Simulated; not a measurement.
# RhAl, RPBE with spin-orbit coupling: a self-consistent calculation at fixed positions

Program: an electronic-structure code (development build), plane waves with its own PAW datasets. The cell is a known structure type with other elements put in, at an estimated volume. It was generated, and needn't be a real material.

## Input

Lengths are in Å, energies in eV and positions fractional. Keys for the starting density, mixing and convergence are left out.

```yaml
crystal:
  lattice:
    - [2.985207, 0.0, 0.0]
    - [0.0, 2.985207, 0.0]
    - [0.0, 0.0, 2.985207]
  atoms:
    - { symbol: Rh, position: [0.5, 0.5, 0.5], spin: 1, spin_axis: [0.0, 0.0, 1.0] }
    - { symbol: Al, position: [0.0, 0.0, 0.0] }
kpoints:
  mp_grid: { grid: [6, 6, 6], shift: [0.5, 0.5, 0.5] }
magnetization:
  noncollinear: true
  spin_orbit: true
scf:
  occupations: { method: methfessel_paxton, width: 0.1065 }
hamiltonian:
  pseudopotentials: { kind: paw_fr }
  xc: rpbe
basis:
  ecutwfc: 420
```

## Result

- Free energy: -6954.7381 eV per cell, -3477.3691 eV per atom (its zero depends on the PAW datasets)
- Energy extrapolated to zero smearing: -6954.7374 eV per cell
- Valence electrons: 20
- k-points at the start of the run: 18
- Spin: spinor wavefunctions, with every site's spin moment under 0.01 μB

Electrons near each atom are the smooth valence density's integral over a sphere (radii in Å: Rh 1.40, Al 1.40). The spheres may overlap, only waves up to 11 Å⁻¹ are summed, and the values aren't ionic charges.

| Atom | Electrons |
|---|---|
| Rh 1 | 16.55 |
| Al 2 | 2.58 |

Long-wave Fourier components of the smooth valence density, as its integral over the cell times exp(-iG·r), in electrons:

| h k l | d, Å | Re | Im |
|---|---|---|---|
| 0 0 1 | 2.985 | -10.2 | 0.00 |
| 0 1 0 | 2.985 | -10.2 | 0.00 |
| 1 0 0 | 2.985 | -10.2 | 0.00 |
| 0 1 1 | 2.111 | 7.09 | 0.00 |
| 0 1 -1 | 2.111 | 7.09 | 0.00 |
| 1 0 1 | 2.111 | 7.09 | 0.00 |
| 1 0 -1 | 2.111 | 7.09 | 0.00 |
| 1 1 0 | 2.111 | 7.09 | 0.00 |
| 1 -1 0 | 2.111 | 7.09 | 0.00 |
| 1 1 1 | 1.724 | -5.30 | 0.00 |
| 1 1 -1 | 1.724 | -5.30 | 0.00 |
| 1 -1 1 | 1.724 | -5.30 | 0.00 |
| 1 -1 -1 | 1.724 | -5.30 | 0.00 |
| 0 0 2 | 1.493 | 3.58 | 0.00 |

This state isn't known to be the ground state.
